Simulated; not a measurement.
# Co2H2Sc, HSE06: a self-consistent calculation at fixed positions

Program: an electronic-structure code (development build), plane waves with its own PAW datasets. The cell is a known structure type with other elements put in, then strained and with its atoms displaced. It was generated, and needn't be a real material.

## Input

Lengths are in Å, energies in eV and positions fractional. Keys for the starting density, mixing and convergence are left out.

```yaml
crystal:
  lattice:
    - [3.565823, 0.00497, 0.007422]
    - [-1.778607, 3.09817, -0.001634]
    - [0.007577, 0.002448, 3.653816]
  atoms:
    - { symbol: Co, position: [0.310799, 0.636263, 0.492228], spin: 3.0 }
    - { symbol: Co, position: [0.697646, 0.362522, 0.491884], spin: 3.0 }
    - { symbol: H, position: [0.707571, 0.411561, 0.011965] }
    - { symbol: H, position: [0.368689, 0.673831, 0.0612] }
    - { symbol: Sc, position: [0.957723, 0.989508, 0.994431] }
kpoints:
  mp_grid: { grid: [6, 6, 5], shift: [0, 0, 0] }
magnetization:
  spin_polarized: true
scf:
  occupations: { method: cold, width: 0.0119 }
hamiltonian:
  pseudopotentials: { kind: paw }
  xc: hse06
basis:
  ecutwfc: 420
```

## Result

- Free energy: -12414.2606 eV per cell, -2482.8521 eV per atom (its zero depends on the PAW datasets)
- Energy extrapolated to zero smearing: -12414.2606 eV per cell
- Valence electrons: 47
- k-points at the start of the run: 92
- Spin: collinear
- Total spin moment of the cell: about 2.9 μB

Electrons near each atom are the smooth valence density's integral over a sphere (radii in Å: Co 1.39, H 0.66, Sc 1.40). The spheres may overlap, only waves up to 11 Å⁻¹ are summed, and the values aren't ionic charges. The spin moments are the program's own, from other spheres that don't overlap.

| Atom | Electrons | Spin moment, μB |
|---|---|---|
| Co 1 | 18.08 | 1.48 |
| Co 2 | 17.99 | 1.66 |
| H 3 | 0.75 | 0.01 |
| H 4 | 0.77 | 0.00 |
| Sc 5 | 10.03 | -0.07 |

Long-wave Fourier components of the smooth valence density, as its integral over the cell times exp(-iG·r), in electrons:

| h k l | d, Å | Re | Im |
|---|---|---|---|
| 0 0 1 | 3.654 | -18.8 | -1.48 |
| 0 1 0 | 3.101 | -11.2 | 0.66 |
| 1 0 0 | 3.095 | -3.27 | 2.13 |
| 1 -1 0 | 3.087 | -6.45 | 1.69 |
| 1 0 1 | 2.367 | 11.8 | 2.02 |
| 0 1 1 | 2.366 | 18.6 | 1.59 |
| 0 1 -1 | 2.363 | 18.3 | -0.48 |
| 1 -1 1 | 2.362 | 15.2 | 1.40 |
| 1 0 -1 | 2.357 | 12.0 | 0.58 |
| 1 -1 -1 | 2.355 | 14.9 | -0.17 |
| 0 0 2 | 1.827 | 21.9 | 1.67 |
| 1 1 0 | 1.790 | 20.0 | 0.32 |
| 1 -2 0 | 1.786 | 20.8 | 0.10 |
| 2 -1 0 | 1.783 | 20.8 | 0.37 |

This state isn't known to be the ground state.
